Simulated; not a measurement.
# H2Th, LDA with spin-orbit coupling: a self-consistent calculation at fixed positions

Program: an electronic-structure code (development build), plane waves with its own PAW datasets. The cell is a known structure type with other elements put in, then strained and with its atoms displaced. It was generated, and needn't be a real material.

## Input

Lengths are in Å, energies in eV and positions fractional. Keys for the starting density, mixing and convergence are left out.

```yaml
crystal:
  lattice:
    - [0.024162, 2.561022, 2.485281]
    - [3.005386, -0.207918, 2.717361]
    - [2.847655, 2.635371, -0.050187]
  atoms:
    - { symbol: H, position: [0.17126, 0.190596, 0.281836] }
    - { symbol: H, position: [0.684189, 0.828906, 0.747123] }
    - { symbol: Th, position: [0.91037, 0.078846, 0.055722] }
kpoints:
  mp_grid: { grid: [6, 5, 6], shift: [0.5, 0.0, 0.5] }
magnetization:
  noncollinear: true
  spin_orbit: true
scf:
  occupations: { method: gaussian, width: 0.1863 }
hamiltonian:
  pseudopotentials: { kind: paw_fr }
  xc: lda
basis:
  ecutwfc: 420
```

## Result

- Free energy: -12974.1240 eV per cell, -4324.7080 eV per atom (its zero depends on the PAW datasets)
- Energy extrapolated to zero smearing: -12974.1204 eV per cell
- Valence electrons: 14
- k-points at the start of the run: 90
- Spin: spinor wavefunctions, with every site's spin moment under 0.01 μB

Electrons near each atom are the smooth valence density's integral over a sphere (radii in Å: H 0.66, Th 1.40). The spheres may overlap, only waves up to 11 Å⁻¹ are summed, and the values aren't ionic charges.

| Atom | Electrons |
|---|---|
| H 1 | 0.77 |
| H 2 | 0.68 |
| Th 3 | 8.64 |

Long-wave Fourier components of the smooth valence density, as its integral over the cell times exp(-iG·r), in electrons:

| h k l | d, Å | Re | Im |
|---|---|---|---|
| 0 1 0 | 3.397 | 4.86 | -2.32 |
| 0 0 1 | 3.159 | 3.73 | -1.46 |
| 1 1 1 | 3.060 | 3.20 | -1.23 |
| 1 0 0 | 3.021 | 3.26 | 2.03 |
| 0 1 1 | 2.908 | 1.07 | -2.53 |
| 1 0 1 | 2.689 | 1.71 | 0.15 |
| 1 1 0 | 2.612 | 1.76 | -0.26 |
| 1 -1 0 | 2.017 | 1.33 | 1.42 |
| 1 2 1 | 2.006 | 1.42 | -0.58 |
| 0 1 -1 | 1.979 | 1.83 | -0.13 |
| 1 1 2 | 1.934 | 1.62 | -0.32 |
| 1 0 -1 | 1.886 | 1.24 | 1.07 |
| 0 2 1 | 1.797 | -0.42 | -0.39 |
| 2 1 1 | 1.784 | 1.02 | 0.66 |

This state isn't known to be the ground state.
